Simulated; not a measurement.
# Mg4Tl4, LDA: a self-consistent calculation at fixed positions

Program: an electronic-structure code (development build), plane waves with its own PAW datasets. The cell is strained, with displaced atoms. It was generated, and needn't be a real material.

## Input

Lengths are in Å, energies in eV and positions fractional. Keys for the starting density, mixing and convergence are left out.

```yaml
crystal:
  lattice:
    - [3.441512, 0.001065, -3.63003]
    - [-0.059369, 7.091171, -0.061498]
    - [3.572109, -0.060433, 3.760627]
  atoms:
    - { symbol: Mg, position: [0.010906, 0.97699, 0.015268] }
    - { symbol: Mg, position: [0.969031, 0.50793, 0.007758] }
    - { symbol: Mg, position: [0.456052, 0.978313, 0.463578] }
    - { symbol: Mg, position: [0.549277, 0.48894, 0.49848] }
    - { symbol: Tl, position: [0.038103, 0.238512, 0.471596] }
    - { symbol: Tl, position: [0.992022, 0.728719, 0.506549] }
    - { symbol: Tl, position: [0.498343, 0.264116, 0.993823] }
    - { symbol: Tl, position: [0.476486, 0.72931, 0.997089] }
kpoints:
  mp_grid: { grid: [4, 3, 4], shift: [0.0, 0.0, 0.5] }
magnetization:
  spin_polarized: false
scf:
  occupations: { method: fermi_dirac, width: 0.0101 }
  lower_state_search: "off"
hamiltonian:
  pseudopotentials: { kind: paw }
  xc: lda
basis:
  ecutwfc: 420
```

## Result

- Free energy: -52193.2789 eV per cell, -6524.1599 eV per atom (its zero depends on the PAW datasets)
- Energy extrapolated to zero smearing: -52193.2780 eV per cell
- Valence electrons: 92
- k-points at the start of the run: 24
- Spin: not polarised

Electrons near each atom are the smooth valence density's integral over a sphere (radii in Å: Mg 1.40, Tl 1.40). The spheres may overlap, only waves up to 11 Å⁻¹ are summed, and the values aren't ionic charges.

| Atom | Electrons |
|---|---|
| Mg 1 | 8.85 |
| Mg 2 | 8.92 |
| Mg 3 | 8.88 |
| Mg 4 | 8.92 |
| Tl 5 | 11.40 |
| Tl 6 | 11.44 |
| Tl 7 | 11.39 |
| Tl 8 | 11.44 |

Long-wave Fourier components of the smooth valence density, as its integral over the cell times exp(-iG·r), in electrons:

| h k l | d, Å | Re | Im |
|---|---|---|---|
| 0 1 0 | 7.090 | -3.35 | 2.26 |
| 0 0 1 | 5.178 | 0.34 | -4.10 |
| 1 0 0 | 4.995 | 0.36 | -2.15 |
| 0 1 -1 | 4.230 | 0.16 | 3.29 |
| 0 1 1 | 4.135 | -2.69 | -1.39 |
| 1 -1 0 | 4.084 | 2.31 | -8.13 |
| 1 1 0 | 4.082 | 0.53 | -5.42 |
| 1 0 -1 | 3.693 | -2.64 | 1.82 |
| 0 2 0 | 3.545 | -2.23 | 0.51 |
| 1 0 1 | 3.505 | -3.43 | -0.03 |
| 1 1 -1 | 3.298 | 7.26 | 2.98 |
| 1 -1 -1 | 3.253 | -2.02 | 0.05 |
| 1 -1 1 | 3.163 | 0.42 | 1.70 |
| 1 1 1 | 3.122 | 2.09 | 5.51 |

This state isn't known to be the ground state.
